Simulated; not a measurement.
# Ge3Pt9Li3, PBE: a self-consistent calculation at fixed positions

Program: an electronic-structure code (development build), plane waves with its own PAW datasets. The cell is a known structure type with other elements put in, then strained and with its atoms displaced. It was generated, and needn't be a real material.

## Input

Lengths are in Å, energies in eV and positions fractional. Keys for the starting density, mixing and convergence are left out.

```yaml
crystal:
  lattice:
    - [4.714022, 8.407288, 0.000804]
    - [-4.748466, 8.427174, -0.049365]
    - [0.015035, -0.008402, 2.973646]
  atoms:
    - { symbol: Ge, position: [0.99992, 0.009053, 0.51184] }
    - { symbol: Ge, position: [0.334348, 0.334022, 0.007689] }
    - { symbol: Ge, position: [0.649542, 0.671285, 0.998737] }
    - { symbol: Pt, position: [0.524642, 0.309137, 0.496686] }
    - { symbol: Pt, position: [0.31585, 0.171277, 0.499005] }
    - { symbol: Pt, position: [0.158867, 0.538451, 0.486076] }
    - { symbol: Pt, position: [0.858028, 0.667955, 0.489656] }
    - { symbol: Pt, position: [0.491108, 0.832442, 0.492811] }
    - { symbol: Pt, position: [0.695306, 0.469924, 0.436652] }
    - { symbol: Li, position: [0.332477, 0.670862, 0.00353] }
    - { symbol: Li, position: [0.646997, 0.024541, 0.92231] }
    - { symbol: Li, position: [0.996878, 0.330484, 0.998711] }
    - { symbol: Pt, position: [0.832151, 0.159669, 0.99322] }
    - { symbol: Pt, position: [0.186123, 0.9922, 0.973406] }
    - { symbol: Pt, position: [0.000628, 0.810816, 0.041949] }
kpoints:
  mp_grid: { grid: [3, 2, 6], shift: [0.5, 0.5, 0.5] }
magnetization:
  spin_polarized: false
scf:
  occupations: { method: fermi_dirac }
  lower_state_search: "off"
hamiltonian:
  pseudopotentials: { kind: paw }
  xc: pbe
basis:
  ecutwfc: 420
```

## Result

- Free energy: -126206.3845 eV per cell, -8413.7590 eV per atom (its zero depends on the PAW datasets)
- Energy extrapolated to zero smearing: -126206.3257 eV per cell
- Valence electrons: 213
- k-points at the start of the run: 18
- Spin: not polarised

Electrons near each atom are the smooth valence density's integral over a sphere (radii in Å: Ge 1.40, Pt 1.40, Li 1.40). The spheres may overlap, only waves up to 11 Å⁻¹ are summed, and the values aren't ionic charges.

| Atom | Electrons |
|---|---|
| Ge 1 | 14.98 |
| Ge 2 | 14.61 |
| Ge 3 | 14.81 |
| Pt 4 | 17.20 |
| Pt 5 | 17.23 |
| Pt 6 | 17.27 |
| Pt 7 | 17.13 |
| Pt 8 | 17.49 |
| Pt 9 | 17.16 |
| Li 10 | 2.65 |
| Li 11 | 2.64 |
| Li 12 | 2.60 |
| Pt 13 | 17.53 |
| Pt 14 | 17.23 |
| Pt 15 | 17.17 |

Long-wave Fourier components of the smooth valence density, as its integral over the cell times exp(-iG·r), in electrons:

| h k l | d, Å | Re | Im |
|---|---|---|---|
| 1 1 0 | 8.417 | 2.29 | 2.38 |
| 0 1 0 | 8.263 | 1.50 | 0.94 |
| 1 0 0 | 8.234 | 4.00 | -0.73 |
| 1 2 0 | 4.835 | 43.3 | -37.9 |
| 2 1 0 | 4.818 | 43.4 | 39.5 |
| 1 -1 0 | 4.731 | 35.9 | -37.8 |
| 2 2 0 | 4.208 | -12.7 | -1.80 |
| 0 2 0 | 4.131 | -9.57 | -6.56 |
| 2 0 0 | 4.117 | -1.76 | 0.41 |
| 2 3 0 | 3.176 | 9.74 | -6.61 |
| 3 2 0 | 3.168 | 6.57 | -2.92 |
| 1 3 0 | 3.151 | 15.3 | -5.74 |
| 3 1 0 | 3.138 | -1.12 | 2.21 |
| 1 -2 0 | 3.102 | 9.45 | 7.85 |

This state isn't known to be the ground state.
